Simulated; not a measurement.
# H2SNb2B2O8, a composed functional: a self-consistent calculation at fixed positions

Program: an electronic-structure code (development build), plane waves with its own PAW datasets. The cell is a stack of two films. It was generated, and needn't be a real material.

## Input

Lengths are in Å, energies in eV and positions fractional. Keys for the starting density, mixing and convergence are left out.

```yaml
crystal:
  lattice:
    - [4.836071, 0.086307, 0.004258]
    - [-2.333041, -4.15349, -0.078799]
    - [0.00853, 0.174121, 9.377944]
  atoms:
    - { symbol: H, position: [0.361693, 0.645786, 0.204403] }
    - { symbol: H, position: [0.685363, 0.312252, 0.063952] }
    - { symbol: S, position: [0.021206, 0.974382, 0.134421] }
    - { symbol: Nb, position: [0.954539, 0.521138, 0.478367] }
    - { symbol: Nb, position: [0.467996, 0.524408, 0.787017] }
    - { symbol: B, position: [0.966914, 0.029195, 0.78656] }
    - { symbol: B, position: [0.457493, 0.008317, 0.478266] }
    - { symbol: O, position: [0.869561, 0.756688, 0.674858] }
    - { symbol: O, position: [0.376494, 0.743257, 0.589675] }
    - { symbol: O, position: [0.691714, 0.927994, 0.890857] }
    - { symbol: O, position: [0.199413, 0.934236, 0.368015] }
    - { symbol: O, position: [0.552172, 0.278952, 0.589723] }
    - { symbol: O, position: [0.215725, 0.084319, 0.890493] }
    - { symbol: O, position: [0.72422, 0.103832, 0.377268] }
    - { symbol: O, position: [0.054772, 0.282185, 0.671932] }
kpoints:
  mp_grid: { grid: [4, 5, 2], shift: [0.5, 0.5, 0.0] }
magnetization:
  spin_polarized: false
scf:
  occupations: { method: gaussian, width: 0.2834 }
  lower_state_search: "off"
hamiltonian:
  pseudopotentials: { kind: paw }
  xc: { exchange: r2scan, correlation: pbesol }
basis:
  ecutwfc: 500
```

## Result

- Free energy: -14950.1781 eV per cell, -996.6785 eV per atom (its zero depends on the PAW datasets)
- Energy extrapolated to zero smearing: -14950.0818 eV per cell
- Valence electrons: 88
- k-points at the start of the run: 20
- Spin: not polarised

Electrons near each atom are the smooth valence density's integral over a sphere (radii in Å: H 0.66, S 1.32, Nb 1.40, B 1.15, O 0.95). The spheres may overlap, only waves up to 11 Å⁻¹ are summed, and the values aren't ionic charges.

| Atom | Electrons |
|---|---|
| H 1 | 0.42 |
| H 2 | 0.41 |
| S 3 | 4.70 |
| Nb 4 | 11.59 |
| Nb 5 | 11.62 |
| B 6 | 4.75 |
| B 7 | 4.67 |
| O 8 | 5.88 |
| O 9 | 5.82 |
| O 10 | 5.82 |
| O 11 | 5.77 |
| O 12 | 5.88 |
| O 13 | 5.78 |
| O 14 | 5.83 |
| O 15 | 5.84 |

Long-wave Fourier components of the smooth valence density, as its integral over the cell times exp(-iG·r), in electrons:

| h k l | d, Å | Re | Im |
|---|---|---|---|
| 0 0 1 | 9.373 | -20.6 | 22.4 |
| 0 0 2 | 4.686 | 0.38 | 5.22 |
| 1 0 0 | 4.174 | 2.59 | 0.26 |
| 1 -1 0 | 4.163 | 3.17 | -1.04 |
| 0 1 0 | 4.109 | 5.57 | 1.24 |
| 1 0 -1 | 3.837 | -3.84 | 5.59 |
| 1 -1 1 | 3.834 | 13.0 | 21.0 |
| 0 1 -1 | 3.816 | 9.74 | 9.04 |
| 1 0 1 | 3.789 | -3.32 | -9.01 |
| 1 -1 -1 | 3.776 | 26.8 | -9.42 |
| 0 1 1 | 3.713 | 8.10 | -9.35 |
| 0 1 -2 | 3.148 | -0.27 | -12.6 |
| 1 -1 2 | 3.145 | -18.7 | -8.03 |
| 1 0 -2 | 3.143 | 2.41 | 4.47 |

This state isn't known to be the ground state.
